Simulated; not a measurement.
# Co2Be4, r2SCAN: a self-consistent calculation at fixed positions

Program: an electronic-structure code (development build), plane waves with its own PAW datasets. The cell is a known structure type with other elements put in, at an estimated volume. It was generated, and needn't be a real material.

## Input

Lengths are in Å, energies in eV and positions fractional. Keys for the starting density, mixing and convergence are left out.

```yaml
crystal:
  lattice:
    - [0.0, 3.796787, 3.796787]
    - [3.796787, 0.0, 3.796787]
    - [3.796787, 3.796787, 0.0]
  atoms:
    - { symbol: Co, position: [0.0, 0.0, 0.0] }
    - { symbol: Co, position: [0.25, 0.25, 0.25] }
    - { symbol: Be, position: [0.625, 0.625, 0.625] }
    - { symbol: Be, position: [0.125, 0.625, 0.625] }
    - { symbol: Be, position: [0.625, 0.625, 0.125] }
    - { symbol: Be, position: [0.625, 0.125, 0.625] }
kpoints:
  mp_grid: { grid: [4, 4, 4], shift: [0.0, 0.0, 0.0] }
magnetization:
  spin_polarized: false
scf:
  occupations: { method: fermi_dirac }
  lower_state_search: "off"
hamiltonian:
  pseudopotentials: { kind: paw }
  xc: r2scan
basis:
  ecutwfc: 500
```

## Result

- Free energy: -10626.4109 eV per cell, -1771.0685 eV per atom (its zero depends on the PAW datasets)
- Energy extrapolated to zero smearing: -10626.2415 eV per cell
- Valence electrons: 42
- k-points at the start of the run: 8
- Spin: not polarised

Electrons near each atom are the smooth valence density's integral over a sphere (radii in Å: Co 1.39, Be 1.31). The spheres may overlap, only waves up to 11 Å⁻¹ are summed, and the values aren't ionic charges.

| Atom | Electrons |
|---|---|
| Co 1 | 15.83 |
| Co 2 | 15.83 |
| Be 3 | 1.25 |
| Be 4 | 1.25 |
| Be 5 | 1.25 |
| Be 6 | 1.25 |

Long-wave Fourier components of the smooth valence density, as its integral over the cell times exp(-iG·r), in electrons:

| h k l | d, Å | Re | Im |
|---|---|---|---|
| 0 0 1 | 4.384 | 13.1 | -13.1 |
| 0 1 0 | 4.384 | 13.1 | -13.1 |
| 1 0 0 | 4.384 | 13.1 | -13.1 |
| 1 1 1 | 4.384 | 13.1 | 13.1 |
| 1 2 1 | 2.685 | 23.6 | 0.00 |
| 2 1 1 | 2.685 | 23.6 | 0.00 |
| 0 1 -1 | 2.685 | 23.6 | 0.00 |
| 1 0 -1 | 2.685 | 23.6 | 0.00 |
| 1 1 2 | 2.685 | 23.6 | 0.00 |
| 1 -1 0 | 2.685 | 23.6 | 0.00 |
| 0 1 2 | 2.289 | 10.7 | 10.7 |
| 0 2 1 | 2.289 | 10.7 | 10.7 |
| 1 0 2 | 2.289 | 10.7 | 10.7 |
| 1 1 -1 | 2.289 | 10.7 | -10.7 |

This state isn't known to be the ground state.
